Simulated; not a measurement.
# Ca2As4, a composed functional: a self-consistent calculation at fixed positions

Program: an electronic-structure code (development build), plane waves with its own PAW datasets. The cell is a known structure type with other elements put in, at an estimated volume. It was generated, and needn't be a real material.

## Input

Lengths are in Å, energies in eV and positions fractional. Keys for the starting density, mixing and convergence are left out.

```yaml
crystal:
  lattice:
    - [5.632737, 0.0, 0.0]
    - [0.0, 6.507288, 0.0]
    - [0.0, 0.0, 3.217362]
  atoms:
    - { symbol: Ca, position: [0.0, 0.0, 0.0] }
    - { symbol: Ca, position: [0.5, 0.5, 0.5] }
    - { symbol: As, position: [0.1614, 0.3725, 0.0] }
    - { symbol: As, position: [0.8386, 0.6275, 0.0] }
    - { symbol: As, position: [0.6614, 0.1275, 0.5] }
    - { symbol: As, position: [0.3386, 0.8725, 0.5] }
kpoints:
  mp_grid: { grid: [2, 2, 4], shift: [0, 0, 0] }
magnetization:
  spin_polarized: false
scf:
  occupations: { method: fermi_dirac }
hamiltonian:
  pseudopotentials: { kind: paw }
  xc: { preset: r2scan0, exx: 0.269 }
basis:
  ecutwfc: 500
```

## Result

The hybrid ran on the mesh above. Its free energy and density were then corrected to a 3×3×6 mesh, by adding the change that an r2SCAN run showed between the two meshes.

- Free energy: -23095.7879 eV per cell, -3849.2980 eV per atom (its zero depends on the PAW datasets)
- Valence electrons: 80
- k-points at the start of the run: 12
- Spin: not polarised

Electrons near each atom are the smooth valence density's integral over a sphere (radii in Å: Ca 1.40, As 1.40). The spheres may overlap, only waves up to 11 Å⁻¹ are summed, and the values aren't ionic charges.

| Atom | Electrons |
|---|---|
| Ca 1 | 9.01 |
| Ca 2 | 9.01 |
| As 3 | 14.16 |
| As 4 | 14.16 |
| As 5 | 14.16 |
| As 6 | 14.16 |

Long-wave Fourier components of the smooth valence density, as its integral over the cell times exp(-iG·r), in electrons:

| h k l | d, Å | Re | Im |
|---|---|---|---|
| 1 1 0 | 4.259 | -3.30 | 0.00 |
| 1 -1 0 | 4.259 | -3.30 | 0.00 |
| 0 2 0 | 3.254 | 10.6 | 0.00 |
| 0 1 1 | 2.884 | -16.4 | 0.00 |
| 0 1 -1 | 2.884 | -16.4 | 0.00 |
| 1 2 0 | 2.817 | 32.7 | 0.00 |
| 1 -2 0 | 2.817 | -32.7 | 0.00 |
| 2 0 0 | 2.816 | -6.43 | 0.00 |
| 1 0 1 | 2.794 | 30.8 | 0.00 |
| 1 0 -1 | 2.794 | 30.8 | 0.00 |
| 2 1 0 | 2.585 | -23.3 | 0.00 |
| 2 -1 0 | 2.585 | 23.3 | 0.00 |
| 1 1 1 | 2.567 | -21.9 | 0.00 |
| 1 1 -1 | 2.567 | -21.9 | 0.00 |

This state isn't known to be the ground state.
